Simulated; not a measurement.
# Pb4Fe3O8Cl, a composed functional: a self-consistent calculation at fixed positions

Program: an electronic-structure code (development build), plane waves with its own PAW datasets. The cell is strained, with displaced atoms. It was generated, and needn't be a real material.

## Input

Lengths are in Å, energies in eV and positions fractional. Keys for the starting density, mixing and convergence are left out.

```yaml
crystal:
  lattice:
    - [4.037019, 0.029596, -0.046342]
    - [0.029596, 4.048343, 0.039321]
    - [-0.180995, 0.153572, 15.800076]
  atoms:
    - { symbol: Pb, position: [0.002935, 0.000248, 0.998856] }
    - { symbol: Pb, position: [0.99243, 0.041792, 0.231752] }
    - { symbol: Pb, position: [0.99717, 0.999467, 0.505376] }
    - { symbol: Pb, position: [0.006164, 0.002433, 0.748732] }
    - { symbol: Fe, position: [0.454781, 0.522887, 0.365189] }
    - { symbol: Fe, position: [0.515382, 0.497316, 0.606207] }
    - { symbol: Fe, position: [0.506474, 0.52367, 0.882161] }
    - { symbol: O, position: [0.481285, 0.986121, 0.342254] }
    - { symbol: O, position: [0.96442, 0.453304, 0.336186] }
    - { symbol: O, position: [0.529329, 0.468252, 0.475023] }
    - { symbol: O, position: [0.487191, 0.014709, 0.61798] }
    - { symbol: O, position: [0.995181, 0.499187, 0.607571] }
    - { symbol: O, position: [0.491143, 0.506902, 0.756625] }
    - { symbol: O, position: [0.500896, 0.027619, 0.916136] }
    - { symbol: O, position: [0.939693, 0.490509, 0.917469] }
    - { symbol: Cl, position: [0.472839, 0.477907, 0.117828] }
kpoints:
  mp_grid: { grid: [5, 5, 2], shift: [0.5, 0.0, 0.0] }
magnetization:
  spin_polarized: true
scf:
  occupations: { method: cold, width: 0.0127 }
hamiltonian:
  pseudopotentials: { kind: paw }
  xc:
    exchange: { pbe: { weight: 1.0, kappa: 0.79, mu: 0.1397 } }
    correlation: pbe
basis:
  ecutwfc: 420
```

## Result

- Free energy: -65966.6539 eV per cell, -4122.9159 eV per atom (its zero depends on the PAW datasets)
- Energy extrapolated to zero smearing: -65966.6540 eV per cell
- Valence electrons: 159
- k-points at the start of the run: 26
- Spin: collinear
- Total spin moment of the cell: about 5.0 μB

Electrons near each atom are the smooth valence density's integral over a sphere (radii in Å: Pb 1.40, Fe 1.40, O 0.95, Cl 1.28). The spheres may overlap, only waves up to 11 Å⁻¹ are summed, and the values aren't ionic charges. The spin moments are the program's own, from other spheres that don't overlap.

| Atom | Electrons | Spin moment, μB |
|---|---|---|
| Pb 1 | 11.89 | 0.01 |
| Pb 2 | 11.78 | 0.01 |
| Pb 3 | 11.76 | 0.00 |
| Pb 4 | 11.67 | -0.01 |
| Fe 5 | 16.01 | 3.26 |
| Fe 6 | 15.68 | -3.33 |
| Fe 7 | 15.73 | 3.33 |
| O 8 | 5.54 | 0.22 |
| O 9 | 5.54 | 0.19 |
| O 10 | 5.63 | 0.13 |
| O 11 | 5.56 | -0.15 |
| O 12 | 5.58 | -0.16 |
| O 13 | 5.49 | 0.19 |
| O 14 | 5.58 | 0.17 |
| O 15 | 5.63 | 0.20 |
| Cl 16 | 6.14 | 0.02 |

Long-wave Fourier components of the smooth valence density, as its integral over the cell times exp(-iG·r), in electrons:

| h k l | d, Å | Re | Im |
|---|---|---|---|
| 0 0 1 | 15.795 | -15.3 | 13.2 |
| 0 0 2 | 7.897 | 6.20 | 16.5 |
| 0 0 3 | 5.265 | 13.3 | 23.2 |
| 0 1 0 | 4.047 | -15.5 | -3.25 |
| 1 0 0 | 4.036 | -15.4 | 0.34 |
| 0 0 4 | 3.949 | -16.6 | -4.10 |
| 0 1 1 | 3.939 | 8.41 | -6.84 |
| 1 0 -1 | 3.932 | 14.0 | 10.2 |
| 0 1 -1 | 3.902 | 13.9 | 7.68 |
| 1 0 1 | 3.889 | 7.23 | -7.03 |
| 0 1 2 | 3.631 | -5.67 | -11.2 |
| 1 0 -2 | 3.628 | -2.92 | 15.2 |
| 0 1 -2 | 3.574 | 0.75 | 13.0 |
| 1 0 2 | 3.561 | -1.19 | -10.3 |

This state isn't known to be the ground state.
